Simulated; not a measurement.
# Hg2Cl2O2, r2SCAN: a self-consistent calculation at fixed positions

Program: an electronic-structure code (development build), plane waves with its own PAW datasets. The cell is a known structure type with other elements put in, at an estimated volume. It was generated, and needn't be a real material.

## Input

Lengths are in Å, energies in eV and positions fractional. Keys for the starting density, mixing and convergence are left out.

```yaml
crystal:
  lattice:
    - [4.057654, 0.0, 0.0]
    - [0.0, 3.618699, 0.0]
    - [0.0, 0.0, 8.597087]
  atoms:
    - { symbol: Hg, position: [0.0, 0.5, 0.122] }
    - { symbol: Hg, position: [0.5, 0.0, 0.878] }
    - { symbol: Cl, position: [0.0, 0.0, 0.32] }
    - { symbol: Cl, position: [0.5, 0.5, 0.68] }
    - { symbol: O, position: [0.0, 0.0, 0.935] }
    - { symbol: O, position: [0.5, 0.5, 0.065] }
kpoints:
  mp_grid: { grid: [5, 5, 2], shift: [0.0, 0.0, 0.5] }
magnetization:
  spin_polarized: false
scf:
  occupations: { method: fermi_dirac }
  lower_state_search: "off"
hamiltonian:
  pseudopotentials: { kind: paw }
  xc: r2scan
basis:
  ecutwfc: 500
```

## Result

- Free energy: -30955.3209 eV per cell, -5159.2201 eV per atom (its zero depends on the PAW datasets)
- Energy extrapolated to zero smearing: -30955.2439 eV per cell
- Valence electrons: 66
- k-points at the start of the run: 9
- Spin: not polarised

Electrons near each atom are the smooth valence density's integral over a sphere (radii in Å: Hg 1.40, Cl 1.28, O 0.95). The spheres may overlap, only waves up to 11 Å⁻¹ are summed, and the values aren't ionic charges.

| Atom | Electrons |
|---|---|
| Hg 1 | 18.68 |
| Hg 2 | 18.68 |
| Cl 3 | 6.20 |
| Cl 4 | 6.20 |
| O 5 | 5.58 |
| O 6 | 5.58 |

Long-wave Fourier components of the smooth valence density, as its integral over the cell times exp(-iG·r), in electrons:

| h k l | d, Å | Re | Im |
|---|---|---|---|
| 0 0 1 | 8.597 | 31.9 | 0.00 |
| 0 0 2 | 4.298 | 1.87 | 0.00 |
| 1 0 1 | 3.670 | 0.00 | -23.8 |
| 1 0 -1 | 3.670 | 0.00 | 23.8 |
| 0 1 1 | 3.335 | 0.00 | 15.1 |
| 0 1 -1 | 3.335 | 0.00 | -15.1 |
| 1 0 2 | 2.951 | 0.00 | -13.0 |
| 1 0 -2 | 2.951 | 0.00 | 13.0 |
| 0 0 3 | 2.866 | -6.73 | 0.00 |
| 0 1 2 | 2.768 | 0.00 | 34.0 |
| 0 1 -2 | 2.768 | 0.00 | -34.0 |
| 1 1 0 | 2.701 | -8.62 | 0.00 |
| 1 -1 0 | 2.701 | -8.62 | 0.00 |
| 1 1 1 | 2.577 | -10.6 | 0.00 |

This state isn't known to be the ground state.
